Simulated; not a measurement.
# Lu4Ge8Ru4, r2SCAN: a self-consistent calculation at fixed positions

Program: an electronic-structure code (development build), plane waves with its own PAW datasets. The cell is a known structure type with other elements put in, at an estimated volume. It was generated, and needn't be a real material.

## Input

Lengths are in Å, energies in eV and positions fractional. Keys for the starting density, mixing and convergence are left out.

```yaml
crystal:
  lattice:
    - [0.0, 8.595002, 0.0]
    - [4.178449, 0.0, 0.0]
    - [2.089225, 4.297501, -8.0365]
  atoms:
    - { symbol: Lu, position: [0.7966, 0.2966, 0.4068] }
    - { symbol: Lu, position: [0.2034, 0.7034, 0.5932] }
    - { symbol: Lu, position: [0.76146, 0.5, 0.0] }
    - { symbol: Lu, position: [0.23854, 0.5, 0.0] }
    - { symbol: Ge, position: [0.92278, 0.92278, 0.15444] }
    - { symbol: Ge, position: [0.07722, 0.07722, 0.84556] }
    - { symbol: Ge, position: [0.46061, 0.30345, 0.3931] }
    - { symbol: Ge, position: [0.14629, 0.30345, 0.3931] }
    - { symbol: Ge, position: [0.53939, 0.69655, 0.6069] }
    - { symbol: Ge, position: [0.85371, 0.69655, 0.6069] }
    - { symbol: Ge, position: [0.57946, 0.07946, 0.84108] }
    - { symbol: Ge, position: [0.42054, 0.92054, 0.15892] }
    - { symbol: Ru, position: [0.39578, 0.1474, 0.7052] }
    - { symbol: Ru, position: [0.89902, 0.1474, 0.7052] }
    - { symbol: Ru, position: [0.60422, 0.8526, 0.2948] }
    - { symbol: Ru, position: [0.10098, 0.8526, 0.2948] }
kpoints:
  mp_grid: { grid: [3, 5, 3], shift: [0.0, 0.5, 0.0] }
magnetization:
  spin_polarized: false
scf:
  occupations: { method: cold, width: 0.0121 }
  lower_state_search: "off"
hamiltonian:
  pseudopotentials: { kind: paw }
  xc: r2scan
basis:
  ecutwfc: 500
```

## Result

- Free energy: -116970.0106 eV per cell, -7310.6257 eV per atom (its zero depends on the PAW datasets)
- Energy extrapolated to zero smearing: -116970.0104 eV per cell
- Valence electrons: 276
- k-points at the start of the run: 16
- Spin: not polarised

Electrons near each atom are the smooth valence density's integral over a sphere (radii in Å: Lu 1.40, Ge 1.40, Ru 1.40). The spheres may overlap, only waves up to 11 Å⁻¹ are summed, and the values aren't ionic charges.

| Atom | Electrons |
|---|---|
| Lu 1 | 22.92 |
| Lu 2 | 22.92 |
| Lu 3 | 22.74 |
| Lu 4 | 22.74 |
| Ge 5 | 13.38 |
| Ge 6 | 13.38 |
| Ge 7 | 13.36 |
| Ge 8 | 13.36 |
| Ge 9 | 13.36 |
| Ge 10 | 13.36 |
| Ge 11 | 13.17 |
| Ge 12 | 13.17 |
| Ru 13 | 15.59 |
| Ru 14 | 15.59 |
| Ru 15 | 15.59 |
| Ru 16 | 15.59 |

Long-wave Fourier components of the smooth valence density, as its integral over the cell times exp(-iG·r), in electrons:

| h k l | d, Å | Re | Im |
|---|---|---|---|
| 0 0 1 | 8.037 | -20.9 | 0.00 |
| 1 0 0 | 7.579 | 7.86 | 0.00 |
| 1 0 1 | 7.579 | 7.86 | 0.00 |
| 1 0 2 | 4.547 | -6.75 | 0.00 |
| 1 0 -1 | 4.547 | -6.75 | 0.00 |
| 2 0 1 | 4.298 | -21.5 | 0.00 |
| 0 1 0 | 4.044 | 2.78 | 0.00 |
| 0 1 1 | 4.044 | 2.78 | 0.00 |
| 0 0 2 | 4.018 | 6.94 | 0.00 |
| 2 0 0 | 3.790 | -20.0 | 0.00 |
| 2 0 2 | 3.790 | -20.0 | 0.00 |
| 1 1 1 | 3.758 | -16.9 | 0.00 |
| 1 -1 0 | 3.758 | -16.9 | 0.00 |
| 1 1 0 | 3.404 | 10.5 | 0.00 |

This state isn't known to be the ground state.
